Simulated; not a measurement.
# Os3Pd7Ge4, a composed functional: a self-consistent calculation at fixed positions

Program: an electronic-structure code (development build), plane waves with its own PAW datasets. The cell is a known structure type with other elements put in, at an estimated volume. It was generated, and needn't be a real material.

## Input

Lengths are in Å, energies in eV and positions fractional. Keys for the starting density, mixing and convergence are left out.

```yaml
crystal:
  lattice:
    - [0.0, 3.727519, 0.0]
    - [7.153034, -1.86376, 0.0]
    - [-2.027923, 1.86376, -7.09048]
  atoms:
    - { symbol: Os, position: [0.68046, 0.67724, 0.31632] }
    - { symbol: Os, position: [0.31954, 0.32276, 0.68368] }
    - { symbol: Os, position: [0.0, 0.0, 0.0] }
    - { symbol: Pd, position: [0.50957, 0.28296, 0.26382] }
    - { symbol: Pd, position: [0.49043, 0.71704, 0.73618] }
    - { symbol: Pd, position: [0.30562, 0.9714, 0.36016] }
    - { symbol: Pd, position: [0.69438, 0.0286, 0.63984] }
    - { symbol: Pd, position: [0.1664, 0.42037, 0.08757] }
    - { symbol: Pd, position: [0.8336, 0.57963, 0.91243] }
    - { symbol: Pd, position: [0.0, 0.5, 0.5] }
    - { symbol: Ge, position: [0.34016, 0.74452, 0.0642] }
    - { symbol: Ge, position: [0.65984, 0.25548, 0.9358] }
    - { symbol: Ge, position: [0.10537, 0.81874, 0.608] }
    - { symbol: Ge, position: [0.89463, 0.18126, 0.392] }
kpoints:
  mp_grid: { grid: [5, 3, 3], shift: [0.5, 0.5, 0.0] }
magnetization:
  spin_polarized: false
scf:
  occupations: { method: gaussian, width: 0.1856 }
  lower_state_search: "off"
hamiltonian:
  pseudopotentials: { kind: paw }
  xc: { exchange: r2scan, correlation: pbe }
basis:
  ecutwfc: 500
```

## Result

- Free energy: -100286.6840 eV per cell, -7163.3346 eV per atom (its zero depends on the PAW datasets)
- Energy extrapolated to zero smearing: -100286.5787 eV per cell
- Valence electrons: 230
- k-points at the start of the run: 23
- Spin: not polarised

Electrons near each atom are the smooth valence density's integral over a sphere (radii in Å: Os 1.40, Pd 1.40, Ge 1.40). The spheres may overlap, only waves up to 11 Å⁻¹ are summed, and the values aren't ionic charges.

| Atom | Electrons |
|---|---|
| Os 1 | 14.79 |
| Os 2 | 14.79 |
| Os 3 | 14.64 |
| Pd 4 | 17.97 |
| Pd 5 | 17.97 |
| Pd 6 | 17.95 |
| Pd 7 | 17.95 |
| Pd 8 | 17.92 |
| Pd 9 | 17.92 |
| Pd 10 | 17.94 |
| Ge 11 | 13.86 |
| Ge 12 | 13.86 |
| Ge 13 | 14.14 |
| Ge 14 | 14.14 |

Long-wave Fourier components of the smooth valence density, as its integral over the cell times exp(-iG·r), in electrons:

| h k l | d, Å | Re | Im |
|---|---|---|---|
| 0 0 1 | 7.090 | -5.96 | 0.00 |
| 0 1 0 | 6.877 | -8.20 | 0.00 |
| 0 1 -1 | 5.797 | -1.02 | 0.00 |
| 0 1 1 | 4.372 | -32.3 | 0.00 |
| 0 1 -2 | 3.577 | -13.2 | 0.00 |
| 1 0 0 | 3.549 | -1.96 | 0.00 |
| 1 -1 1 | 3.549 | -1.96 | 0.00 |
| 0 0 2 | 3.545 | 9.70 | 0.00 |
| 0 2 -1 | 3.494 | -10.6 | 0.00 |
| 0 2 0 | 3.439 | -9.14 | 0.00 |
| 1 0 1 | 3.429 | -13.6 | 0.00 |
| 1 -1 0 | 3.429 | -13.6 | 0.00 |
| 1 -1 2 | 2.968 | 6.06 | 0.00 |
| 1 0 -1 | 2.968 | 6.05 | 0.00 |

This state isn't known to be the ground state.
